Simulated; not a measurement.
# O6Pb2TeMg, a composed functional: a self-consistent calculation at fixed positions

Program: an electronic-structure code (development build), plane waves with its own PAW datasets. The cell is strained, with displaced atoms. It was generated, and needn't be a real material.

## Input

Lengths are in Å, energies in eV and positions fractional. Keys for the starting density, mixing and convergence are left out.

```yaml
crystal:
  lattice:
    - [0.117688, 3.888105, 3.931832]
    - [4.026752, 0.013791, 4.03573]
    - [4.011903, 3.977154, 0.02864]
  atoms:
    - { symbol: O, position: [0.737445, 0.26681, 0.281029] }
    - { symbol: O, position: [0.31895, 0.736664, 0.232354] }
    - { symbol: O, position: [0.262527, 0.684844, 0.736059] }
    - { symbol: O, position: [0.731413, 0.253837, 0.756445] }
    - { symbol: O, position: [0.214415, 0.267074, 0.758559] }
    - { symbol: O, position: [0.757508, 0.694207, 0.263615] }
    - { symbol: Pb, position: [0.226048, 0.265491, 0.256237] }
    - { symbol: Pb, position: [0.744891, 0.734613, 0.740766] }
    - { symbol: Te, position: [0.496479, 0.499426, 0.485984] }
    - { symbol: Mg, position: [0.005676, 0.960318, 0.017617] }
kpoints:
  mp_grid: { grid: [4, 4, 4], shift: [0.5, 0.5, 0.5] }
magnetization:
  spin_polarized: false
scf:
  occupations: { method: fermi_dirac }
  lower_state_search: "off"
hamiltonian:
  pseudopotentials: { kind: paw }
  xc:
    exchange: { pbe: { weight: 1.0, kappa: 0.645, mu: 0.1877 } }
    correlation: pbe
basis:
  ecutwfc: 420
```

## Result

- Free energy: -35942.6100 eV per cell, -3594.2610 eV per atom (its zero depends on the PAW datasets)
- Energy extrapolated to zero smearing: -35942.6100 eV per cell
- Valence electrons: 90
- k-points at the start of the run: 32
- Spin: not polarised

Electrons near each atom are the smooth valence density's integral over a sphere (radii in Å: O 0.95, Pb 1.40, Te 1.40, Mg 1.40). The spheres may overlap, only waves up to 11 Å⁻¹ are summed, and the values aren't ionic charges.

| Atom | Electrons |
|---|---|
| O 1 | 5.88 |
| O 2 | 5.93 |
| O 3 | 5.89 |
| O 4 | 5.70 |
| O 5 | 5.68 |
| O 6 | 5.86 |
| Pb 7 | 11.82 |
| Pb 8 | 11.81 |
| Te 9 | 16.82 |
| Mg 10 | 9.42 |

Long-wave Fourier components of the smooth valence density, as its integral over the cell times exp(-iG·r), in electrons:

| h k l | d, Å | Re | Im |
|---|---|---|---|
| 1 1 1 | 4.623 | -7.76 | -0.61 |
| 0 1 0 | 4.602 | -11.7 | 1.14 |
| 0 0 1 | 4.580 | -5.64 | -1.75 |
| 1 0 0 | 4.444 | -4.76 | 0.18 |
| 1 1 0 | 3.967 | 10.1 | -1.64 |
| 0 1 1 | 3.958 | 11.2 | 2.19 |
| 1 0 1 | 3.924 | 10.6 | -0.89 |
| 1 2 1 | 2.850 | 22.5 | 0.25 |
| 1 1 2 | 2.824 | 21.3 | 3.99 |
| 0 1 -1 | 2.818 | 20.5 | 1.72 |
| 2 1 1 | 2.763 | 21.0 | 5.04 |
| 1 0 -1 | 2.756 | 19.9 | -2.31 |
| 1 -1 0 | 2.750 | 20.4 | 1.90 |
| 1 2 2 | 2.421 | -1.08 | 0.28 |

This state isn't known to be the ground state.
